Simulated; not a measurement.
# K2RbF6V, PBE: a self-consistent calculation at fixed positions

Program: an electronic-structure code (development build), plane waves with its own PAW datasets. The cell is a known structure type with other elements put in, then strained and with its atoms displaced. It was generated, and needn't be a real material.

## Input

Lengths are in Å, energies in eV and positions fractional. Keys for the starting density, mixing and convergence are left out.

```yaml
crystal:
  lattice:
    - [-0.104693, 4.294903, 4.229053]
    - [4.187621, -0.041845, 4.166204]
    - [4.1991, 4.243534, -0.053325]
  atoms:
    - { symbol: K, position: [0.251889, 0.246393, 0.251292] }
    - { symbol: K, position: [0.750445, 0.75024, 0.753129] }
    - { symbol: Rb, position: [0.495437, 0.497646, 0.499818] }
    - { symbol: F, position: [0.780362, 0.220237, 0.215228] }
    - { symbol: F, position: [0.21813, 0.78116, 0.222789] }
    - { symbol: F, position: [0.222574, 0.781636, 0.780391] }
    - { symbol: F, position: [0.779175, 0.221204, 0.77475] }
    - { symbol: F, position: [0.224173, 0.217096, 0.780178] }
    - { symbol: F, position: [0.776505, 0.778295, 0.218716] }
    - { symbol: V, position: [0.002318, 0.997269, 0.002049] }
kpoints:
  mp_grid: { grid: [4, 4, 4], shift: [0.0, 0.5, 0.5] }
magnetization:
  spin_polarized: false
scf:
  occupations: { method: fermi_dirac }
  lower_state_search: "off"
hamiltonian:
  pseudopotentials: { kind: paw }
  xc: pbe
basis:
  ecutwfc: 420
```

## Result

- Free energy: -14114.9694 eV per cell, -1411.4969 eV per atom (its zero depends on the PAW datasets)
- Energy extrapolated to zero smearing: -14114.7860 eV per cell
- Valence electrons: 82
- k-points at the start of the run: 32
- Spin: not polarised

Electrons near each atom are the smooth valence density's integral over a sphere (radii in Å: K 1.40, Rb 1.40, F 0.96, V 1.40). The spheres may overlap, only waves up to 11 Å⁻¹ are summed, and the values aren't ionic charges.

| Atom | Electrons |
|---|---|
| K 1 | 7.80 |
| K 2 | 7.80 |
| Rb 3 | 7.73 |
| F 4 | 6.77 |
| F 5 | 6.76 |
| F 6 | 6.77 |
| F 7 | 6.74 |
| F 8 | 6.77 |
| F 9 | 6.76 |
| V 10 | 13.76 |

Long-wave Fourier components of the smooth valence density, as its integral over the cell times exp(-iG·r), in electrons:

| h k l | d, Å | Re | Im |
|---|---|---|---|
| 1 0 0 | 4.995 | 10.9 | -0.33 |
| 0 0 1 | 4.916 | 11.3 | -0.07 |
| 0 1 0 | 4.897 | 11.6 | 0.08 |
| 1 1 1 | 4.834 | 10.9 | -0.32 |
| 1 0 1 | 4.289 | 16.5 | 0.07 |
| 0 1 1 | 4.244 | 16.7 | 0.32 |
| 1 1 0 | 4.223 | 16.5 | -0.08 |
| 1 -1 0 | 3.050 | 13.3 | -0.70 |
| 1 0 -1 | 3.035 | 13.2 | 0.48 |
| 2 1 1 | 3.012 | 12.8 | -0.52 |
| 0 1 -1 | 3.007 | 13.0 | 0.38 |
| 1 1 2 | 2.984 | 13.0 | -0.33 |
| 1 2 1 | 2.953 | 12.9 | 0.08 |
| 2 0 1 | 2.604 | 1.74 | -0.66 |

This state isn't known to be the ground state.
